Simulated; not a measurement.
# Se2P2Hf2, PBE: a self-consistent calculation at fixed positions

Program: an electronic-structure code (development build), plane waves with its own PAW datasets. The cell is a known structure type with other elements put in, then strained and with its atoms displaced. It was generated, and needn't be a real material.

## Input

Lengths are in Å, energies in eV and positions fractional. Keys for the starting density, mixing and convergence are left out.

```yaml
crystal:
  lattice:
    - [3.623812, -0.023017, -0.003955]
    - [-0.023017, 3.660642, 0.002819]
    - [-0.00879, 0.006265, 8.090027]
  atoms:
    - { symbol: Se, position: [0.949381, 0.52678, 0.627513] }
    - { symbol: Se, position: [0.49092, 0.004914, 0.380789] }
    - { symbol: P, position: [0.979319, 0.965918, 0.003702] }
    - { symbol: P, position: [0.470316, 0.492465, 0.997774] }
    - { symbol: Hf, position: [0.02174, 0.500349, 0.261542] }
    - { symbol: Hf, position: [0.461525, 0.981183, 0.731353] }
kpoints:
  mp_grid: { grid: [5, 5, 3], shift: [0.5, 0.5, 0.0] }
magnetization:
  spin_polarized: false
scf:
  occupations: { method: fermi_dirac }
  lower_state_search: "off"
hamiltonian:
  pseudopotentials: { kind: paw }
  xc: pbe
basis:
  ecutwfc: 420
```

## Result

- Free energy: -43897.7041 eV per cell, -7316.2840 eV per atom (its zero depends on the PAW datasets)
- Energy extrapolated to zero smearing: -43897.6632 eV per cell
- Valence electrons: 94
- k-points at the start of the run: 38
- Spin: not polarised

Electrons near each atom are the smooth valence density's integral over a sphere (radii in Å: Se 1.40, P 1.39, Hf 1.40). The spheres may overlap, only waves up to 11 Å⁻¹ are summed, and the values aren't ionic charges.

| Atom | Electrons |
|---|---|
| Se 1 | 15.31 |
| Se 2 | 15.27 |
| P 3 | 4.64 |
| P 4 | 4.65 |
| Hf 5 | 23.99 |
| Hf 6 | 24.01 |

Long-wave Fourier components of the smooth valence density, as its integral over the cell times exp(-iG·r), in electrons:

| h k l | d, Å | Re | Im |
|---|---|---|---|
| 0 0 1 | 8.090 | -17.3 | 0.42 |
| 0 0 2 | 4.045 | -33.7 | -1.88 |
| 0 1 0 | 3.660 | -0.04 | 4.45 |
| 1 0 0 | 3.624 | -0.18 | -4.34 |
| 0 1 1 | 3.337 | -5.19 | 19.5 |
| 0 1 -1 | 3.333 | 2.39 | -21.5 |
| 1 0 -1 | 3.310 | 2.80 | 18.8 |
| 1 0 1 | 3.304 | 0.42 | -21.8 |
| 0 1 2 | 2.716 | 3.92 | 12.3 |
| 0 1 -2 | 2.712 | -1.11 | -15.8 |
| 1 0 -2 | 2.702 | -4.81 | 19.7 |
| 0 0 3 | 2.697 | 25.4 | -0.54 |
| 1 0 2 | 2.696 | 1.61 | -8.22 |
| 1 -1 0 | 2.592 | -47.0 | -5.20 |

This state isn't known to be the ground state.
